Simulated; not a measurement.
# InSe, PBEsol: a self-consistent calculation at fixed positions

Program: an electronic-structure code (development build), plane waves with its own PAW datasets. The cell is a known structure type with other elements put in, then strained and with its atoms displaced. It was generated, and needn't be a real material.

## Input

Lengths are in Å, energies in eV and positions fractional. Keys for the starting density, mixing and convergence are left out.

```yaml
crystal:
  lattice:
    - [0.016478, 2.749091, 2.732955]
    - [2.696653, 0.00395, 2.745483]
    - [2.643732, 2.708698, 0.05687]
  atoms:
    - { symbol: In, position: [0.061422, 0.97853, 0.959486] }
    - { symbol: Se, position: [0.509897, 0.50854, 0.56096] }
kpoints:
  mp_grid: { grid: [6, 6, 6], shift: [0.0, 0.5, 0.5] }
magnetization:
  spin_polarized: false
scf:
  occupations: { method: fermi_dirac, width: 0.0844 }
  lower_state_search: "off"
hamiltonian:
  pseudopotentials: { kind: paw }
  xc: pbesol
basis:
  ecutwfc: 420
```

## Result

- Free energy: -10949.4431 eV per cell, -5474.7215 eV per atom (its zero depends on the PAW datasets)
- Energy extrapolated to zero smearing: -10949.4381 eV per cell
- Valence electrons: 29
- k-points at the start of the run: 108
- Spin: not polarised

Electrons near each atom are the smooth valence density's integral over a sphere (radii in Å: In 1.40, Se 1.40). The spheres may overlap, only waves up to 11 Å⁻¹ are summed, and the values aren't ionic charges.

| Atom | Electrons |
|---|---|
| In 1 | 11.75 |
| Se 2 | 15.36 |

Long-wave Fourier components of the smooth valence density, as its integral over the cell times exp(-iG·r), in electrons:

| h k l | d, Å | Re | Im |
|---|---|---|---|
| 1 1 1 | 3.146 | -2.00 | 5.38 |
| 0 1 0 | 3.141 | -3.43 | 1.66 |
| 1 0 0 | 3.120 | -3.92 | -2.23 |
| 0 0 1 | 3.059 | -2.79 | 6.03 |
| 1 0 1 | 2.727 | 16.1 | -5.32 |
| 1 1 0 | 2.710 | 16.8 | -2.88 |
| 0 1 1 | 2.661 | 15.3 | -1.73 |
| 2 1 1 | 1.938 | 10.6 | -5.68 |
| 1 2 1 | 1.924 | 10.8 | -3.29 |
| 1 -1 0 | 1.918 | 11.3 | -2.27 |
| 0 1 -1 | 1.906 | 11.4 | 1.86 |
| 1 1 2 | 1.891 | 8.84 | -4.52 |
| 1 0 -1 | 1.875 | 10.3 | -0.28 |
| 2 2 1 | 1.649 | -1.79 | 2.84 |

This state isn't known to be the ground state.
